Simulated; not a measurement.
# Fe2C2O6, a composed functional: a self-consistent calculation at fixed positions

Program: an electronic-structure code (development build), plane waves with its own PAW datasets. The cell matches entry 9014204 of the Crystallography Open Database, at 0.974 times its volume per atom.

## Input

Lengths are in Å, energies in eV and positions fractional. Keys for the starting density, mixing and convergence are left out.

```yaml
crystal:
  lattice:
    - [2.16018891, 1.24718938, 4.17035424]
    - [-2.16018891, 1.24718938, 4.17035424]
    - [0.0, -2.49436885, 4.17035424]
  atoms:
    - { symbol: Fe, position: [0.0, 0.0, 0.0] }
    - { symbol: Fe, position: [0.5, 0.5, 0.5] }
    - { symbol: C, position: [0.25, 0.25, 0.25] }
    - { symbol: C, position: [0.75, 0.75, 0.75] }
    - { symbol: O, position: [0.5401, 0.9599, 0.25] }
    - { symbol: O, position: [0.25, 0.5401, 0.9599] }
    - { symbol: O, position: [0.9599, 0.25, 0.5401] }
    - { symbol: O, position: [0.4599, 0.0401, 0.75] }
    - { symbol: O, position: [0.75, 0.4599, 0.0401] }
    - { symbol: O, position: [0.0401, 0.75, 0.4599] }
kpoints:
  mp_grid: { grid: [5, 5, 5], shift: [0.0, 0.0, 0.0] }
magnetization:
  spin_polarized: false
scf:
  occupations: { method: fermi_dirac }
  lower_state_search: "off"
hamiltonian:
  pseudopotentials: { kind: paw }
  xc: { exchange: rpbe, correlation: vwn5 }
basis:
  ecutwfc: 420
```

## Result

- Free energy: -12994.5783 eV per cell, -1299.4578 eV per atom (its zero depends on the PAW datasets)
- Energy extrapolated to zero smearing: -12994.5768 eV per cell
- Valence electrons: 76
- k-points at the start of the run: 19
- Spin: not polarised

Electrons near each atom are the smooth valence density's integral over a sphere (radii in Å: Fe 1.40, C 1.06, O 0.95). The spheres may overlap, only waves up to 11 Å⁻¹ are summed, and the values aren't ionic charges.

| Atom | Electrons |
|---|---|
| Fe 1 | 17.69 |
| Fe 2 | 17.69 |
| C 3 | 6.44 |
| C 4 | 6.44 |
| O 5 | 6.21 |
| O 6 | 6.21 |
| O 7 | 6.21 |
| O 8 | 6.21 |
| O 9 | 6.21 |
| O 10 | 6.21 |

Long-wave Fourier components of the smooth valence density, as its integral over the cell times exp(-iG·r), in electrons:

| h k l | d, Å | Re | Im |
|---|---|---|---|
| 0 1 1 | 3.211 | 14.7 | 0.00 |
| 1 0 1 | 3.211 | 14.7 | 0.00 |
| 1 1 0 | 3.211 | 14.7 | 0.00 |
| 1 1 2 | 2.400 | 26.8 | 0.00 |
| 2 1 1 | 2.400 | 26.8 | 0.00 |
| 1 2 1 | 2.400 | 26.8 | 0.00 |
| 1 -1 0 | 2.160 | 11.6 | 0.00 |
| 0 1 -1 | 2.160 | 11.6 | 0.00 |
| 1 0 -1 | 2.160 | 11.6 | 0.00 |
| 2 2 2 | 2.085 | -4.31 | 0.00 |
| 1 0 2 | 1.918 | 14.1 | 0.00 |
| 0 1 2 | 1.918 | -14.1 | 0.00 |
| 0 2 1 | 1.918 | 14.1 | 0.00 |
| 2 0 1 | 1.918 | -14.1 | 0.00 |

This state isn't known to be the ground state.
